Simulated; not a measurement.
# PrRh2Si2, a composed functional: a self-consistent calculation at fixed positions

Program: an electronic-structure code (development build), plane waves with its own PAW datasets. The cell is a known structure type with other elements put in, at an estimated volume. It was generated, and needn't be a real material.

## Input

Lengths are in Å, energies in eV and positions fractional. Keys for the starting density, mixing and convergence are left out.

```yaml
crystal:
  lattice:
    - [0.0, 4.12962066, 0.0]
    - [4.12962066, 0.0, 0.0]
    - [2.06480983, 2.06480983, -5.08617012]
  atoms:
    - { symbol: Pr, position: [0.0, 0.0, 0.0] }
    - { symbol: Rh, position: [0.75, 0.25, 0.5] }
    - { symbol: Rh, position: [0.25, 0.75, 0.5] }
    - { symbol: Si, position: [0.377, 0.377, 0.246] }
    - { symbol: Si, position: [0.623, 0.623, 0.754] }
kpoints:
  mp_grid: { grid: [5, 5, 4], shift: [0.5, 0.5, 0.0] }
magnetization:
  spin_polarized: false
scf:
  occupations: { method: fermi_dirac }
  lower_state_search: standard
hamiltonian:
  pseudopotentials: { kind: paw }
  xc: { exchange: r2scan, correlation: pbe }
basis:
  ecutwfc: 500
```

## Result

- Free energy: -21059.6088 eV per cell, -4211.9218 eV per atom (its zero depends on the PAW datasets)
- Energy extrapolated to zero smearing: -21059.4618 eV per cell
- Valence electrons: 55
- k-points at the start of the run: 33
- Spin: not polarised

Electrons near each atom are the smooth valence density's integral over a sphere (radii in Å: Pr 1.40, Rh 1.40, Si 1.40). The spheres may overlap, only waves up to 11 Å⁻¹ are summed, and the values aren't ionic charges.

| Atom | Electrons |
|---|---|
| Pr 1 | 10.37 |
| Rh 2 | 16.48 |
| Rh 3 | 16.48 |
| Si 4 | 3.76 |
| Si 5 | 3.76 |

Long-wave Fourier components of the smooth valence density, as its integral over the cell times exp(-iG·r), in electrons:

| h k l | d, Å | Re | Im |
|---|---|---|---|
| 0 0 1 | 5.086 | -19.2 | 0.00 |
| 0 1 0 | 3.826 | 4.79 | 0.00 |
| 0 1 1 | 3.826 | 4.79 | 0.00 |
| 1 0 0 | 3.826 | 4.79 | 0.00 |
| 1 0 1 | 3.826 | 4.79 | 0.00 |
| 1 1 1 | 2.920 | -13.7 | 0.00 |
| 1 -1 0 | 2.920 | -13.7 | 0.00 |
| 0 1 2 | 2.621 | 5.35 | 0.00 |
| 0 1 -1 | 2.621 | 5.35 | 0.00 |
| 1 0 2 | 2.621 | 5.35 | 0.00 |
| 1 0 -1 | 2.621 | 5.35 | 0.00 |
| 0 0 2 | 2.543 | 21.1 | 0.00 |
| 1 1 0 | 2.532 | 22.3 | 0.00 |
| 1 1 2 | 2.532 | 22.3 | 0.00 |

This state isn't known to be the ground state.
